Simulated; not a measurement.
# Se, PBE: a self-consistent calculation at fixed positions

Program: an electronic-structure code (development build), plane waves with its own PAW datasets. The cell is a known structure type with other elements put in, at an estimated volume. It was generated, and needn't be a real material.

## Input

Lengths are in Å, energies in eV and positions fractional. Keys for the starting density, mixing and convergence are left out.

```yaml
crystal:
  lattice:
    - [0.0, 2.147862, 2.147862]
    - [2.147862, 0.0, 2.147862]
    - [2.147862, 2.147862, 0.0]
  atoms:
    - { symbol: Se, position: [0.0, 0.0, 0.0] }
kpoints:
  mp_grid: { grid: [7, 7, 7], shift: [0.0, 0.0, 0.0] }
magnetization:
  spin_polarized: false
scf:
  occupations: { method: fermi_dirac }
  lower_state_search: "off"
hamiltonian:
  pseudopotentials: { kind: paw }
  xc: pbe
basis:
  ecutwfc: 420
```

## Result

- Free energy: -5468.3453 eV per cell, -5468.3453 eV per atom (its zero depends on the PAW datasets)
- Energy extrapolated to zero smearing: -5468.3259 eV per cell
- Valence electrons: 16
- k-points at the start of the run: 20
- Spin: not polarised

Electrons near each atom are the smooth valence density's integral over a sphere (radii in Å: Se 1.40). The spheres may overlap, only waves up to 11 Å⁻¹ are summed, and the values aren't ionic charges.

| Atom | Electrons |
|---|---|
| Se 1 | 14.73 |

Long-wave Fourier components of the smooth valence density, as its integral over the cell times exp(-iG·r), in electrons:

| h k l | d, Å | Re | Im |
|---|---|---|---|
| 0 0 1 | 2.480 | 9.40 | 0.00 |
| 0 1 0 | 2.480 | 9.40 | 0.00 |
| 1 0 0 | 2.480 | 9.40 | 0.00 |
| 1 1 1 | 2.480 | 9.40 | 0.00 |
| 0 1 1 | 2.148 | 8.31 | 0.00 |
| 1 0 1 | 2.148 | 8.31 | 0.00 |
| 1 1 0 | 2.148 | 8.31 | 0.00 |
| 0 1 -1 | 1.519 | 5.75 | 0.00 |
| 1 0 -1 | 1.519 | 5.75 | 0.00 |
| 1 1 2 | 1.519 | 5.75 | 0.00 |
| 1 2 1 | 1.519 | 5.75 | 0.00 |
| 1 -1 0 | 1.519 | 5.75 | 0.00 |
| 2 1 1 | 1.519 | 5.75 | 0.00 |
| 0 1 2 | 1.295 | 4.62 | 0.00 |

This state isn't known to be the ground state.
